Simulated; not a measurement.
# Ca4C6K2H2, a composed functional: a self-consistent calculation at fixed positions

Program: an electronic-structure code (development build), plane waves with its own PAW datasets. The cell is a known structure type with other elements put in, at an estimated volume. It was generated, and needn't be a real material.

## Input

Lengths are in Å, energies in eV and positions fractional. Keys for the starting density, mixing and convergence are left out.

```yaml
crystal:
  lattice:
    - [7.470116, 0.0, 0.0]
    - [0.0, 7.470116, 0.0]
    - [0.0, 0.0, 4.107272]
  atoms:
    - { symbol: Ca, position: [0.18142, 0.68142, 0.5] }
    - { symbol: Ca, position: [0.31858, 0.18142, 0.5] }
    - { symbol: Ca, position: [0.81858, 0.31858, 0.5] }
    - { symbol: Ca, position: [0.68142, 0.81858, 0.5] }
    - { symbol: C, position: [0.63735, 0.13735, 0.0] }
    - { symbol: C, position: [0.86265, 0.63735, 0.0] }
    - { symbol: C, position: [0.36265, 0.86265, 0.0] }
    - { symbol: C, position: [0.13735, 0.36265, 0.0] }
    - { symbol: C, position: [0.0, 0.5, 0.0] }
    - { symbol: C, position: [0.5, 0.0, 0.0] }
    - { symbol: K, position: [0.0, 0.0, 0.0] }
    - { symbol: K, position: [0.5, 0.5, 0.0] }
    - { symbol: H, position: [0.0, 0.0, 0.5] }
    - { symbol: H, position: [0.5, 0.5, 0.5] }
kpoints:
  mp_grid: { grid: [3, 3, 5], shift: [0.5, 0.5, 0.5] }
magnetization:
  spin_polarized: false
scf:
  occupations: { method: fermi_dirac }
  lower_state_search: "off"
hamiltonian:
  pseudopotentials: { kind: paw }
  xc: { exchange: r2scan, correlation: pbesol }
basis:
  ecutwfc: 500
```

## Result

- Free energy: -11938.5847 eV per cell, -852.7561 eV per atom (its zero depends on the PAW datasets)
- Energy extrapolated to zero smearing: -11938.5847 eV per cell
- Valence electrons: 84
- k-points at the start of the run: 9
- Spin: not polarised

Electrons near each atom are the smooth valence density's integral over a sphere (radii in Å: Ca 1.40, C 1.06, K 1.40, H 0.66). The spheres may overlap, only waves up to 11 Å⁻¹ are summed, and the values aren't ionic charges.

| Atom | Electrons |
|---|---|
| Ca 1 | 8.32 |
| Ca 2 | 8.32 |
| Ca 3 | 8.32 |
| Ca 4 | 8.32 |
| C 5 | 3.84 |
| C 6 | 3.84 |
| C 7 | 3.84 |
| C 8 | 3.84 |
| C 9 | 4.19 |
| C 10 | 4.19 |
| K 11 | 8.07 |
| K 12 | 8.07 |
| H 13 | 0.69 |
| H 14 | 0.69 |

Long-wave Fourier components of the smooth valence density, as its integral over the cell times exp(-iG·r), in electrons:

| h k l | d, Å | Re | Im |
|---|---|---|---|
| 1 1 0 | 5.282 | -1.59 | 0.00 |
| 1 -1 0 | 5.282 | -1.59 | 0.00 |
| 0 0 1 | 4.107 | 1.94 | 0.00 |
| 0 2 0 | 3.735 | 0.30 | 0.00 |
| 2 0 0 | 3.735 | 0.30 | 0.00 |
| 1 2 0 | 3.341 | -8.37 | 0.00 |
| 1 -2 0 | 3.341 | 8.37 | 0.00 |
| 2 1 0 | 3.341 | 8.37 | 0.00 |
| 2 -1 0 | 3.341 | -8.37 | 0.00 |
| 1 1 1 | 3.242 | 4.01 | 0.00 |
| 1 1 -1 | 3.242 | 4.01 | 0.00 |
| 1 -1 1 | 3.242 | 4.01 | 0.00 |
| 1 -1 -1 | 3.242 | 4.01 | 0.00 |
| 0 2 1 | 2.763 | 23.9 | 0.00 |

This state isn't known to be the ground state.
